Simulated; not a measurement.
# WTe, a composed functional: a self-consistent calculation at fixed positions

Program: an electronic-structure code (development build), plane waves with its own PAW datasets. The cell is a known structure type with other elements put in, then strained and with its atoms displaced. It was generated, and needn't be a real material.

## Input

Lengths are in Å, energies in eV and positions fractional. Keys for the starting density, mixing and convergence are left out.

```yaml
crystal:
  lattice:
    - [-0.034895, 2.964195, 2.995838]
    - [2.957356, -0.022021, 2.982964]
    - [2.9462, 2.940165, -0.010864]
  atoms:
    - { symbol: W, position: [0.956303, 0.063323, 0.995595] }
    - { symbol: Te, position: [0.288677, 0.271294, 0.193809] }
kpoints:
  mp_grid: { grid: [5, 5, 5], shift: [0.0, 0.0, 0.5] }
magnetization:
  spin_polarized: false
scf:
  occupations: { method: gaussian, width: 0.0745 }
  lower_state_search: "off"
hamiltonian:
  pseudopotentials: { kind: paw }
  xc: { exchange: r2scan, correlation: pbe }
basis:
  ecutwfc: 500
```

## Result

- Free energy: -17385.6915 eV per cell, -8692.8457 eV per atom (its zero depends on the PAW datasets)
- Energy extrapolated to zero smearing: -17385.6873 eV per cell
- Valence electrons: 30
- k-points at the start of the run: 63
- Spin: not polarised

Electrons near each atom are the smooth valence density's integral over a sphere (radii in Å: W 1.40, Te 1.40). The spheres may overlap, only waves up to 11 Å⁻¹ are summed, and the values aren't ionic charges.

| Atom | Electrons |
|---|---|
| W 1 | 12.62 |
| Te 2 | 14.60 |

Long-wave Fourier components of the smooth valence density, as its integral over the cell times exp(-iG·r), in electrons:

| h k l | d, Å | Re | Im |
|---|---|---|---|
| 1 0 0 | 3.464 | 5.60 | -7.85 |
| 0 1 0 | 3.444 | 6.41 | -13.7 |
| 0 0 1 | 3.426 | 12.0 | -9.56 |
| 1 1 1 | 3.410 | 8.59 | 9.58 |
| 1 1 0 | 2.995 | -1.39 | 2.56 |
| 0 1 1 | 2.969 | -2.27 | -4.71 |
| 1 0 1 | 2.963 | -2.26 | 1.17 |
| 1 0 -1 | 2.117 | 9.57 | -2.55 |
| 1 -1 0 | 2.114 | 9.77 | 2.00 |
| 2 1 1 | 2.107 | 10.3 | -0.92 |
| 0 1 -1 | 2.106 | 9.77 | -4.87 |
| 1 2 1 | 2.100 | 10.2 | -3.09 |
| 1 1 2 | 2.081 | 10.3 | 1.76 |
| 2 1 0 | 1.810 | 6.04 | 4.59 |

This state isn't known to be the ground state.
